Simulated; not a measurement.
# Rb2Pt3S4, PBE: a self-consistent calculation at fixed positions

Program: an electronic-structure code (development build), plane waves with its own PAW datasets. The cell is strained, with displaced atoms. It was generated, and needn't be a real material.

## Input

Lengths are in Å, energies in eV and positions fractional. Keys for the starting density, mixing and convergence are left out.

```yaml
crystal:
  lattice:
    - [-3.108187, 5.255672, 0.001681]
    - [3.103733, -0.000563, 6.481072]
    - [3.095025, 5.247913, 0.003725]
  atoms:
    - { symbol: Rb, position: [0.37128, 0.723861, 0.657716] }
    - { symbol: Rb, position: [0.68106, 0.331609, 0.343973] }
    - { symbol: Pt, position: [0.94403, 0.00487, 0.078597] }
    - { symbol: S, position: [0.309513, 0.236274, 0.050511] }
    - { symbol: S, position: [0.949225, 0.241136, 0.72917] }
    - { symbol: S, position: [0.697206, 0.804143, 0.922924] }
    - { symbol: S, position: [0.053931, 0.740727, 0.282121] }
    - { symbol: Pt, position: [0.980461, 0.946403, 0.525015] }
    - { symbol: Pt, position: [0.517688, 0.050566, 0.995513] }
kpoints:
  mp_grid: { grid: [4, 3, 4], shift: [0.0, 0.5, 0.5] }
magnetization:
  spin_polarized: false
scf:
  occupations: { method: fermi_dirac }
  lower_state_search: "off"
hamiltonian:
  pseudopotentials: { kind: paw }
  xc: pbe
basis:
  ecutwfc: 420
```

## Result

- Free energy: -47714.6422 eV per cell, -5301.6269 eV per atom (its zero depends on the PAW datasets)
- Energy extrapolated to zero smearing: -47714.6168 eV per cell
- Valence electrons: 96
- k-points at the start of the run: 24
- Spin: not polarised

Electrons near each atom are the smooth valence density's integral over a sphere (radii in Å: Rb 1.40, Pt 1.40, S 1.32). The spheres may overlap, only waves up to 11 Å⁻¹ are summed, and the values aren't ionic charges.

| Atom | Electrons |
|---|---|
| Rb 1 | 7.49 |
| Rb 2 | 7.48 |
| Pt 3 | 17.12 |
| S 4 | 5.92 |
| S 5 | 5.52 |
| S 6 | 6.04 |
| S 7 | 5.46 |
| Pt 8 | 17.45 |
| Pt 9 | 17.66 |

Long-wave Fourier components of the smooth valence density, as its integral over the cell times exp(-iG·r), in electrons:

| h k l | d, Å | Re | Im |
|---|---|---|---|
| 0 1 0 | 6.480 | 43.6 | 0.39 |
| 1 0 1 | 5.252 | -12.7 | -2.85 |
| 1 -1 0 | 4.943 | 10.6 | 0.29 |
| 1 0 0 | 4.943 | 12.0 | 9.71 |
| 0 1 1 | 4.936 | 11.8 | -12.6 |
| 0 0 1 | 4.932 | 12.7 | -3.53 |
| 1 1 1 | 4.082 | -15.1 | 0.66 |
| 1 -1 1 | 4.078 | -18.3 | 1.76 |
| 1 -2 0 | 3.360 | 18.0 | -4.06 |
| 1 1 0 | 3.360 | 15.6 | 12.1 |
| 0 2 1 | 3.359 | 12.8 | -21.0 |
| 0 1 -1 | 3.356 | 17.8 | -7.30 |
| 0 2 0 | 3.240 | 12.1 | 2.73 |
| 1 -1 -1 | 3.102 | 4.41 | 7.27 |

This state isn't known to be the ground state.
